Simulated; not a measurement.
# HfRh, PBE: a self-consistent calculation at fixed positions

Program: an electronic-structure code (development build), plane waves with its own PAW datasets. The cell is a known structure type with other elements put in, then strained and with its atoms displaced. It was generated, and needn't be a real material.

## Input

Lengths are in Å, energies in eV and positions fractional. Keys for the starting density, mixing and convergence are left out.

```yaml
crystal:
  lattice:
    - [3.28059, 0.020623, -0.010273]
    - [0.020623, 3.391534, 0.038718]
    - [-0.010273, 0.038718, 3.297392]
  atoms:
    - { symbol: Hf, position: [0.5016, 0.499403, 0.484282] }
    - { symbol: Rh, position: [0.012884, 0.990648, 0.980791] }
kpoints:
  mp_grid: { grid: [6, 5, 6], shift: [0.0, 0.5, 0.0] }
magnetization:
  spin_polarized: false
scf:
  occupations: { method: fermi_dirac, width: 0.0293 }
  lower_state_search: "off"
hamiltonian:
  pseudopotentials: { kind: paw }
  xc: pbe
basis:
  ecutwfc: 420
```

## Result

- Free energy: -22125.9085 eV per cell, -11062.9543 eV per atom (its zero depends on the PAW datasets)
- Energy extrapolated to zero smearing: -22125.9063 eV per cell
- Valence electrons: 43
- k-points at the start of the run: 92
- Spin: not polarised

Electrons near each atom are the smooth valence density's integral over a sphere (radii in Å: Hf 1.40, Rh 1.40). The spheres may overlap, only waves up to 11 Å⁻¹ are summed, and the values aren't ionic charges.

| Atom | Electrons |
|---|---|
| Hf 1 | 23.92 |
| Rh 2 | 16.31 |

Long-wave Fourier components of the smooth valence density, as its integral over the cell times exp(-iG·r), in electrons:

| h k l | d, Å | Re | Im |
|---|---|---|---|
| 0 1 0 | 3.391 | -6.91 | 0.63 |
| 0 0 1 | 3.297 | -6.81 | -0.42 |
| 1 0 0 | 3.280 | -6.84 | -0.76 |
| 0 1 1 | 2.392 | 22.8 | 3.00 |
| 1 1 0 | 2.372 | 22.8 | -0.28 |
| 1 -1 0 | 2.343 | 22.5 | -1.35 |
| 0 1 -1 | 2.337 | 22.4 | -1.86 |
| 1 0 -1 | 2.333 | 22.2 | -3.19 |
| 1 0 1 | 2.318 | 22.2 | 1.57 |
| 1 1 1 | 1.936 | -5.44 | -0.47 |
| 1 -1 -1 | 1.929 | -5.58 | -0.29 |
| 1 1 -1 | 1.915 | -5.41 | 0.34 |
| 1 -1 1 | 1.891 | -5.32 | -1.07 |
| 0 2 0 | 1.695 | 14.6 | 0.65 |

This state isn't known to be the ground state.
